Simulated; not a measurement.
# SbSc, a composed functional: a self-consistent calculation at fixed positions

Program: an electronic-structure code (development build), plane waves with its own PAW datasets. The cell is a known structure type with other elements put in, at an estimated volume. It was generated, and needn't be a real material.

## Input

Lengths are in Å, energies in eV and positions fractional. Keys for the starting density, mixing and convergence are left out.

```yaml
crystal:
  lattice:
    - [0.0, 2.769512, 2.769512]
    - [2.769512, 0.0, 2.769512]
    - [2.769512, 2.769512, 0.0]
  atoms:
    - { symbol: Sb, position: [0.5, 0.5, 0.5] }
    - { symbol: Sc, position: [0.0, 0.0, 0.0] }
kpoints:
  mp_grid: { grid: [3, 3, 3], shift: [0, 0, 0] }
magnetization:
  spin_polarized: false
scf:
  occupations: { method: fermi_dirac }
hamiltonian:
  pseudopotentials: { kind: paw }
  xc: { exchange: pbe, correlation: pbe, exx: { coeff: 0.073 } }
basis:
  ecutwfc: 420
```

## Result

The hybrid ran on the mesh above. Its free energy and density were then corrected to a 6×6×6 mesh, by adding the change that a PBE run showed between the two meshes.

- Free energy: -8622.9746 eV per cell, -4311.4873 eV per atom (its zero depends on the PAW datasets)
- Valence electrons: 26
- k-points at the start of the run: 4
- Spin: not polarised

Electrons near each atom are the smooth valence density's integral over a sphere (radii in Å: Sb 1.40, Sc 1.40). The spheres may overlap, only waves up to 11 Å⁻¹ are summed, and the values aren't ionic charges.

| Atom | Electrons |
|---|---|
| Sb 1 | 13.51 |
| Sc 2 | 9.74 |

Long-wave Fourier components of the smooth valence density, as its integral over the cell times exp(-iG·r), in electrons:

| h k l | d, Å | Re | Im |
|---|---|---|---|
| 0 0 1 | 3.198 | -2.76 | 0.00 |
| 0 1 0 | 3.198 | -2.76 | 0.00 |
| 1 0 0 | 3.198 | -2.76 | 0.00 |
| 1 1 1 | 3.198 | -2.76 | 0.00 |
| 0 1 1 | 2.769 | 14.2 | 0.00 |
| 1 0 1 | 2.769 | 14.2 | 0.00 |
| 1 1 0 | 2.769 | 14.2 | 0.00 |
| 0 1 -1 | 1.958 | 9.62 | 0.00 |
| 1 0 -1 | 1.958 | 9.62 | 0.00 |
| 1 1 2 | 1.958 | 9.62 | 0.00 |
| 1 2 1 | 1.958 | 9.62 | 0.00 |
| 1 -1 0 | 1.958 | 9.62 | 0.00 |
| 2 1 1 | 1.958 | 9.62 | 0.00 |
| 0 1 2 | 1.670 | -1.50 | 0.00 |

This state isn't known to be the ground state.
